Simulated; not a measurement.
# Pt2Na2O6B2, r2SCAN: a self-consistent calculation at fixed positions

Program: an electronic-structure code (development build), plane waves with its own PAW datasets. The cell is a known structure type with other elements put in, then strained and with its atoms displaced. It was generated, and needn't be a real material.

## Input

Lengths are in Å, energies in eV and positions fractional. Keys for the starting density, mixing and convergence are left out.

```yaml
crystal:
  lattice:
    - [5.009932, -0.028502, -0.016598]
    - [2.529984, -4.442531, -0.005346]
    - [0.948546, -0.001636, -5.473246]
  atoms:
    - { symbol: Pt, position: [0.998648, 0.006807, 0.989763] }
    - { symbol: Pt, position: [0.990104, 0.987067, 0.542059] }
    - { symbol: Na, position: [0.326858, 0.319083, 0.742911] }
    - { symbol: Na, position: [0.656105, 0.676761, 0.253836] }
    - { symbol: O, position: [0.794103, 0.832374, 0.79596] }
    - { symbol: O, position: [0.335098, 0.840251, 0.688701] }
    - { symbol: O, position: [0.196596, 0.160644, 0.209769] }
    - { symbol: O, position: [0.623061, 0.177734, 0.300217] }
    - { symbol: O, position: [0.81972, 0.356404, 0.753747] }
    - { symbol: O, position: [0.184265, 0.618573, 0.256982] }
    - { symbol: B, position: [0.658358, 0.663085, 0.746787] }
    - { symbol: B, position: [0.303175, 0.332582, 0.224699] }
kpoints:
  mp_grid: { grid: [4, 4, 4], shift: [0.5, 0.5, 0.0] }
magnetization:
  spin_polarized: false
scf:
  occupations: { method: fermi_dirac }
  lower_state_search: "off"
hamiltonian:
  pseudopotentials: { kind: paw }
  xc: r2scan
basis:
  ecutwfc: 500
```

## Result

- Free energy: -31770.1472 eV per cell, -2647.5123 eV per atom (its zero depends on the PAW datasets)
- Energy extrapolated to zero smearing: -31770.0538 eV per cell
- Valence electrons: 96
- k-points at the start of the run: 32
- Spin: not polarised

Electrons near each atom are the smooth valence density's integral over a sphere (radii in Å: Pt 1.40, Na 1.40, O 0.95, B 1.15). The spheres may overlap, only waves up to 11 Å⁻¹ are summed, and the values aren't ionic charges.

| Atom | Electrons |
|---|---|
| Pt 1 | 17.35 |
| Pt 2 | 17.76 |
| Na 3 | 8.38 |
| Na 4 | 8.35 |
| O 5 | 5.98 |
| O 6 | 6.01 |
| O 7 | 6.03 |
| O 8 | 5.79 |
| O 9 | 6.00 |
| O 10 | 5.96 |
| B 11 | 4.91 |
| B 12 | 5.95 |

Long-wave Fourier components of the smooth valence density, as its integral over the cell times exp(-iG·r), in electrons:

| h k l | d, Å | Re | Im |
|---|---|---|---|
| 0 0 1 | 5.470 | -0.68 | 4.60 |
| 0 1 0 | 4.428 | 22.9 | -0.34 |
| 1 1 0 | 4.331 | 18.3 | 0.97 |
| 1 0 0 | 4.289 | 19.3 | -0.43 |
| 1 1 1 | 3.679 | -1.56 | 2.29 |
| 1 0 1 | 3.656 | 1.83 | 5.54 |
| 0 1 -1 | 3.444 | -0.76 | -6.59 |
| 0 1 1 | 3.439 | 1.50 | 3.02 |
| 1 1 -1 | 3.169 | -2.64 | -6.00 |
| 1 0 -1 | 3.151 | 4.32 | -4.60 |
| 0 0 2 | 2.735 | -18.5 | -3.96 |
| 1 2 0 | 2.546 | 24.3 | 1.05 |
| 1 -1 0 | 2.521 | 24.4 | 0.22 |
| 1 1 2 | 2.490 | 17.3 | -2.49 |

This state isn't known to be the ground state.
